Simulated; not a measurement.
# Al4C3, HSE06: a self-consistent calculation at fixed positions

Program: an electronic-structure code (development build), plane waves with its own PAW datasets. The cell matches entry 1540874 of the Crystallography Open Database, at 1.022 times its volume per atom.

## Input

Lengths are in Å, energies in eV and positions fractional. Keys for the starting density, mixing and convergence are left out.

```yaml
crystal:
  lattice:
    - [3.352799, 0.0, 0.0]
    - [-1.676399, 2.90361, 0.0]
    - [-1.676399, 0.96787, 8.386197]
  atoms:
    - { symbol: Al, position: [0.128, 0.872, 0.384] }
    - { symbol: Al, position: [0.872, 0.128, 0.616] }
    - { symbol: C, position: [0.217, 0.783, 0.651] }
    - { symbol: C, position: [0.783, 0.217, 0.349] }
    - { symbol: Al, position: [0.293, 0.707, 0.879] }
    - { symbol: Al, position: [0.707, 0.293, 0.121] }
    - { symbol: C, position: [0.0, 0.0, 0.0] }
kpoints:
  mp_grid: { grid: [4, 4, 1], shift: [0, 0, 0] }
magnetization:
  spin_polarized: false
scf:
  occupations: { method: fermi_dirac }
hamiltonian:
  pseudopotentials: { kind: paw }
  xc: hse06
basis:
  ecutwfc: 420
```

## Result

The hybrid ran on the mesh above. Its free energy and density were then corrected to a 6×6×2 mesh, by adding the change that a PBE run showed between the two meshes.

- Free energy: -2905.4360 eV per cell, -415.0623 eV per atom (its zero depends on the PAW datasets)
- Valence electrons: 24
- k-points at the start of the run: 7
- Spin: not polarised

Electrons near each atom are the smooth valence density's integral over a sphere (radii in Å: Al 1.40, C 1.06). The spheres may overlap, only waves up to 11 Å⁻¹ are summed, and the values aren't ionic charges.

| Atom | Electrons |
|---|---|
| Al 1 | 3.00 |
| Al 2 | 3.00 |
| C 3 | 4.14 |
| C 4 | 4.14 |
| Al 5 | 2.63 |
| Al 6 | 2.63 |
| C 7 | 3.85 |

Long-wave Fourier components of the smooth valence density, as its integral over the cell times exp(-iG·r), in electrons:

| h k l | d, Å | Re | Im |
|---|---|---|---|
| 0 0 1 | 8.386 | -0.84 | 0.00 |
| 0 0 2 | 4.193 | 1.40 | 0.00 |
| 0 1 0 | 2.885 | 3.79 | 0.00 |
| 1 0 0 | 2.885 | 3.79 | 0.00 |
| 1 -1 -1 | 2.885 | 3.79 | 0.00 |
| 0 1 1 | 2.829 | -2.76 | 0.00 |
| 1 0 -1 | 2.829 | -2.76 | 0.00 |
| 1 -1 0 | 2.829 | -2.76 | 0.00 |
| 0 0 3 | 2.795 | 7.00 | 0.00 |
| 0 1 -1 | 2.636 | 4.87 | 0.00 |
| 1 0 1 | 2.636 | 4.87 | 0.00 |
| 1 -1 -2 | 2.636 | 4.87 | 0.00 |
| 0 1 2 | 2.515 | 4.95 | 0.00 |
| 1 0 -2 | 2.515 | 4.95 | 0.00 |

This state isn't known to be the ground state.
